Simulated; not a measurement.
# TmAl8Fe4, PBE: a self-consistent calculation at fixed positions

Program: an electronic-structure code (development build), plane waves with its own PAW datasets. The cell is a known structure type with other elements put in, at an estimated volume. It was generated, and needn't be a real material.

## Input

Lengths are in Å, energies in eV and positions fractional. Keys for the starting density, mixing and convergence are left out.

```yaml
crystal:
  lattice:
    - [0.0, 0.0, 4.999762]
    - [4.324451, -4.324451, 2.499881]
    - [4.324451, 4.324451, -2.499881]
  atoms:
    - { symbol: Tm, position: [0.0, 0.0, 0.0] }
    - { symbol: Al, position: [0.5, 0.7807, 0.7807] }
    - { symbol: Al, position: [0.2807, 0.2193, 0.7807] }
    - { symbol: Al, position: [0.5, 0.2193, 0.2193] }
    - { symbol: Al, position: [0.7193, 0.7807, 0.2193] }
    - { symbol: Al, position: [0.0, 0.34049, 0.34049] }
    - { symbol: Al, position: [0.34049, 0.65951, 0.34049] }
    - { symbol: Al, position: [0.0, 0.65951, 0.65951] }
    - { symbol: Al, position: [0.65951, 0.34049, 0.65951] }
    - { symbol: Fe, position: [0.5, 0.0, 0.5] }
    - { symbol: Fe, position: [0.5, 0.5, 0.0] }
    - { symbol: Fe, position: [0.0, 0.0, 0.5] }
    - { symbol: Fe, position: [0.0, 0.5, 0.0] }
kpoints:
  mp_grid: { grid: [4, 3, 3], shift: [0.5, 0.0, 0.0] }
magnetization:
  spin_polarized: false
scf:
  occupations: { method: fermi_dirac }
  lower_state_search: "off"
hamiltonian:
  pseudopotentials: { kind: paw }
  xc: pbe
basis:
  ecutwfc: 420
```

## Result

- Free energy: -35138.0734 eV per cell, -2702.9287 eV per atom (its zero depends on the PAW datasets)
- Energy extrapolated to zero smearing: -35137.6918 eV per cell
- Valence electrons: 111
- k-points at the start of the run: 12
- Spin: not polarised

Electrons near each atom are the smooth valence density's integral over a sphere (radii in Å: Tm 1.40, Al 1.40, Fe 1.40). The spheres may overlap, only waves up to 11 Å⁻¹ are summed, and the values aren't ionic charges.

| Atom | Electrons |
|---|---|
| Tm 1 | 20.99 |
| Al 2 | 2.51 |
| Al 3 | 2.51 |
| Al 4 | 2.51 |
| Al 5 | 2.51 |
| Al 6 | 2.31 |
| Al 7 | 2.31 |
| Al 8 | 2.31 |
| Al 9 | 2.31 |
| Fe 10 | 16.04 |
| Fe 11 | 16.04 |
| Fe 12 | 16.04 |
| Fe 13 | 16.04 |

Long-wave Fourier components of the smooth valence density, as its integral over the cell times exp(-iG·r), in electrons:

| h k l | d, Å | Re | Im |
|---|---|---|---|
| 0 0 1 | 6.116 | 17.8 | 0.00 |
| 0 1 0 | 6.116 | 17.8 | 0.00 |
| 1 0 0 | 4.329 | 16.7 | 0.00 |
| 1 0 -1 | 4.329 | 16.7 | 0.00 |
| 1 1 0 | 4.329 | 16.7 | 0.00 |
| 1 1 -1 | 4.329 | 16.7 | 0.00 |
| 0 1 1 | 4.324 | -33.6 | 0.00 |
| 0 1 -1 | 4.324 | -33.6 | 0.00 |
| 1 0 1 | 3.059 | 15.7 | 0.00 |
| 1 0 -2 | 3.059 | 15.7 | 0.00 |
| 1 1 1 | 3.059 | 15.7 | 0.00 |
| 1 1 -2 | 3.059 | 15.7 | 0.00 |
| 1 2 0 | 3.059 | 15.7 | 0.00 |
| 1 2 -1 | 3.059 | 15.7 | 0.00 |

This state isn't known to be the ground state.
